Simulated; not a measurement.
# F6TiHg, r2SCAN: a self-consistent calculation at fixed positions

Program: an electronic-structure code (development build), plane waves with its own PAW datasets. The cell is a known structure type with other elements put in, then strained and with its atoms displaced. It was generated, and needn't be a real material.

## Input

Lengths are in Å, energies in eV and positions fractional. Keys for the starting density, mixing and convergence are left out.

```yaml
crystal:
  lattice:
    - [5.236728, -0.186357, 0.16992]
    - [-2.779754, 4.61638, -0.09718]
    - [0.265153, -3.028549, 4.958304]
  atoms:
    - { symbol: F, position: [0.237068, 0.837768, 0.765514] }
    - { symbol: F, position: [0.933617, 0.153924, 0.78265] }
    - { symbol: F, position: [0.605305, 0.528104, 0.777626] }
    - { symbol: F, position: [0.798017, 0.159578, 0.217909] }
    - { symbol: F, position: [0.066192, 0.843975, 0.218396] }
    - { symbol: F, position: [0.353723, 0.43416, 0.207542] }
    - { symbol: Ti, position: [0.004031, 0.988616, 0.985002] }
    - { symbol: Hg, position: [0.472742, 0.002215, 0.48196] }
kpoints:
  mp_grid: { grid: [4, 5, 4], shift: [0.5, 0.5, 0.0] }
magnetization:
  spin_polarized: false
scf:
  occupations: { method: cold, width: 0.0182 }
  lower_state_search: "off"
hamiltonian:
  pseudopotentials: { kind: paw }
  xc: r2scan
basis:
  ecutwfc: 500
```

## Result

- Free energy: -21196.0065 eV per cell, -2649.5008 eV per atom (its zero depends on the PAW datasets)
- Energy extrapolated to zero smearing: -21196.0065 eV per cell
- Valence electrons: 74
- k-points at the start of the run: 40
- Spin: not polarised

Electrons near each atom are the smooth valence density's integral over a sphere (radii in Å: F 0.96, Ti 1.40, Hg 1.40). The spheres may overlap, only waves up to 11 Å⁻¹ are summed, and the values aren't ionic charges.

| Atom | Electrons |
|---|---|
| F 1 | 6.74 |
| F 2 | 6.69 |
| F 3 | 6.72 |
| F 4 | 6.74 |
| F 5 | 6.71 |
| F 6 | 6.73 |
| Ti 7 | 11.90 |
| Hg 8 | 18.31 |

Long-wave Fourier components of the smooth valence density, as its integral over the cell times exp(-iG·r), in electrons:

| h k l | d, Å | Re | Im |
|---|---|---|---|
| 0 0 1 | 4.942 | 0.40 | -0.74 |
| 1 -1 0 | 4.377 | -2.31 | -2.48 |
| 0 1 -1 | 4.321 | -2.97 | 1.23 |
| 1 0 0 | 4.267 | -1.35 | -4.21 |
| 1 -1 1 | 4.056 | 26.3 | 4.50 |
| 0 1 0 | 3.853 | 24.5 | -0.94 |
| 1 0 -1 | 3.690 | 24.5 | 2.27 |
| 1 0 1 | 2.908 | 18.0 | 1.66 |
| 0 1 -2 | 2.868 | 17.2 | -3.27 |
| 1 -1 -1 | 2.823 | 17.9 | 1.06 |
| 1 -2 1 | 2.691 | 0.47 | 3.74 |
| 2 -1 0 | 2.609 | 3.52 | 4.57 |
| 1 -1 2 | 2.571 | -6.27 | -4.45 |
| 1 1 -1 | 2.531 | 3.96 | -1.05 |

This state isn't known to be the ground state.
